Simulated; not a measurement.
# C2H4, r2SCAN: a self-consistent calculation at fixed positions

Program: an electronic-structure code (development build), plane waves with its own PAW datasets. The system is an isolated atom, molecule or cluster in a periodic box.

## Input

Lengths are in Å, energies in eV and positions fractional. Keys for the starting density, mixing and convergence are left out.

```yaml
crystal:
  lattice:
    - [13.051157, 0.0, 0.0]
    - [0.0, 11.840249, 0.0]
    - [0.0, 0.0, 12.246092]
  atoms:
    - { symbol: C, position: [0.548832082, 0.506827216, 0.493076231] }
    - { symbol: C, position: [0.454265744, 0.496074444, 0.51590636] }
    - { symbol: H, position: [0.561751785, 0.563174986, 0.422348371] }
    - { symbol: H, position: [0.603704333, 0.477971397, 0.540017669] }
    - { symbol: H, position: [0.424880037, 0.436825014, 0.577651629] }
    - { symbol: H, position: [0.396295667, 0.521343369, 0.459411947] }
kpoints:
  mp_grid: { grid: [1, 1, 1], shift: [0.0, 0.0, 0.0] }
magnetization:
  spin_polarized: false
scf:
  occupations: { method: gaussian, width: 0.1852 }
  lower_state_search: "off"
hamiltonian:
  pseudopotentials: { kind: paw }
  xc: r2scan
basis:
  ecutwfc: 500
```

## Result

- Free energy: -566.4813 eV per cell, -94.4136 eV per atom (its zero depends on the PAW datasets)
- Energy extrapolated to zero smearing: -566.4813 eV per cell
- Valence electrons: 12
- k-points at the start of the run: 1
- Spin: not polarised

Electrons near each atom are the smooth valence density's integral over a sphere (radii in Å: C 1.06, H 0.66). The spheres may overlap, only waves up to 11 Å⁻¹ are summed, and the values aren't ionic charges.

| Atom | Electrons |
|---|---|
| C 1 | 4.81 |
| C 2 | 4.72 |
| H 3 | 0.86 |
| H 4 | 1.02 |
| H 5 | 0.86 |
| H 6 | 0.91 |

Long-wave Fourier components of the smooth valence density, as its integral over the cell times exp(-iG·r), in electrons:

| h k l | d, Å | Re | Im |
|---|---|---|---|
| 1 0 0 | 13.051 | -10.8 | 0.00 |
| 0 0 1 | 12.246 | -11.3 | 0.22 |
| 0 1 0 | 11.840 | -11.4 | 0.08 |
| 1 0 1 | 8.930 | 10.5 | -0.20 |
| 1 0 -1 | 8.930 | 9.94 | 0.18 |
| 1 1 0 | 8.769 | 10.1 | -0.08 |
| 1 -1 0 | 8.769 | 10.5 | 0.08 |
| 0 1 1 | 8.512 | 11.2 | -0.29 |
| 0 1 -1 | 8.512 | 10.5 | 0.14 |
| 1 1 1 | 7.130 | -10.1 | 0.26 |
| 1 1 -1 | 7.130 | -9.00 | -0.09 |
| 1 -1 1 | 7.130 | -9.81 | 0.14 |
| 1 -1 -1 | 7.130 | -10.0 | -0.26 |
| 2 0 0 | 6.526 | 7.66 | -0.01 |

This state isn't known to be the ground state.
